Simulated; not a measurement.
# O6CuCr2, r2SCAN: a self-consistent calculation at fixed positions

Program: an electronic-structure code (development build), plane waves with its own PAW datasets. The cell is a known structure type with other elements put in, at an estimated volume. It was generated, and needn't be a real material.

## Input

Lengths are in Å, energies in eV and positions fractional. Keys for the starting density, mixing and convergence are left out.

```yaml
crystal:
  lattice:
    - [0.0, 3.45465962, 0.0]
    - [4.52750418, -1.72732931, 0.0]
    - [2.36586365, 0.0, -5.99074802]
  atoms:
    - { symbol: O, position: [0.995, 0.94, 0.716] }
    - { symbol: O, position: [0.055, 0.06, 0.284] }
    - { symbol: O, position: [0.703, 0.384, 0.432] }
    - { symbol: O, position: [0.319, 0.616, 0.568] }
    - { symbol: O, position: [0.703, 0.304, 0.891] }
    - { symbol: O, position: [0.399, 0.696, 0.109] }
    - { symbol: Cu, position: [0.0, 0.0, 0.0] }
    - { symbol: Cr, position: [0.826, 0.618, 0.653] }
    - { symbol: Cr, position: [0.208, 0.382, 0.347] }
kpoints:
  mp_grid: { grid: [6, 4, 3], shift: [0.5, 0.5, 0.5] }
magnetization:
  spin_polarized: false
scf:
  occupations: { method: fermi_dirac, width: 0.0697 }
  lower_state_search: "off"
hamiltonian:
  pseudopotentials: { kind: paw }
  xc: r2scan
basis:
  ecutwfc: 500
```

## Result

- Free energy: -16806.3414 eV per cell, -1867.3713 eV per atom (its zero depends on the PAW datasets)
- Energy extrapolated to zero smearing: -16806.2927 eV per cell
- Valence electrons: 83
- k-points at the start of the run: 36
- Spin: not polarised

Electrons near each atom are the smooth valence density's integral over a sphere (radii in Å: O 0.95, Cu 1.40, Cr 1.40). The spheres may overlap, only waves up to 11 Å⁻¹ are summed, and the values aren't ionic charges.

| Atom | Electrons |
|---|---|
| O 1 | 5.74 |
| O 2 | 5.74 |
| O 3 | 5.81 |
| O 4 | 5.81 |
| O 5 | 5.69 |
| O 6 | 5.69 |
| Cu 7 | 18.80 |
| Cr 8 | 15.82 |
| Cr 9 | 15.82 |

Long-wave Fourier components of the smooth valence density, as its integral over the cell times exp(-iG·r), in electrons:

| h k l | d, Å | Re | Im |
|---|---|---|---|
| 0 0 1 | 5.991 | -0.41 | 0.00 |
| 0 1 1 | 4.259 | 15.3 | 0.00 |
| 0 1 0 | 4.211 | -1.41 | 0.00 |
| 1 0 0 | 3.196 | 22.2 | -0.25 |
| 1 -1 0 | 3.196 | 22.2 | -0.25 |
| 0 1 2 | 3.021 | 32.4 | 0.00 |
| 1 0 1 | 2.999 | -8.41 | 4.71 |
| 1 -1 -1 | 2.999 | -8.41 | 4.71 |
| 0 0 2 | 2.995 | 7.58 | 0.00 |
| 0 1 -1 | 2.970 | 34.5 | 0.00 |
| 1 0 -1 | 2.670 | 23.0 | -1.14 |
| 1 -1 1 | 2.670 | 23.0 | -1.14 |
| 1 0 2 | 2.356 | 5.07 | 2.28 |
| 1 -1 -2 | 2.356 | 5.07 | 2.28 |

This state isn't known to be the ground state.
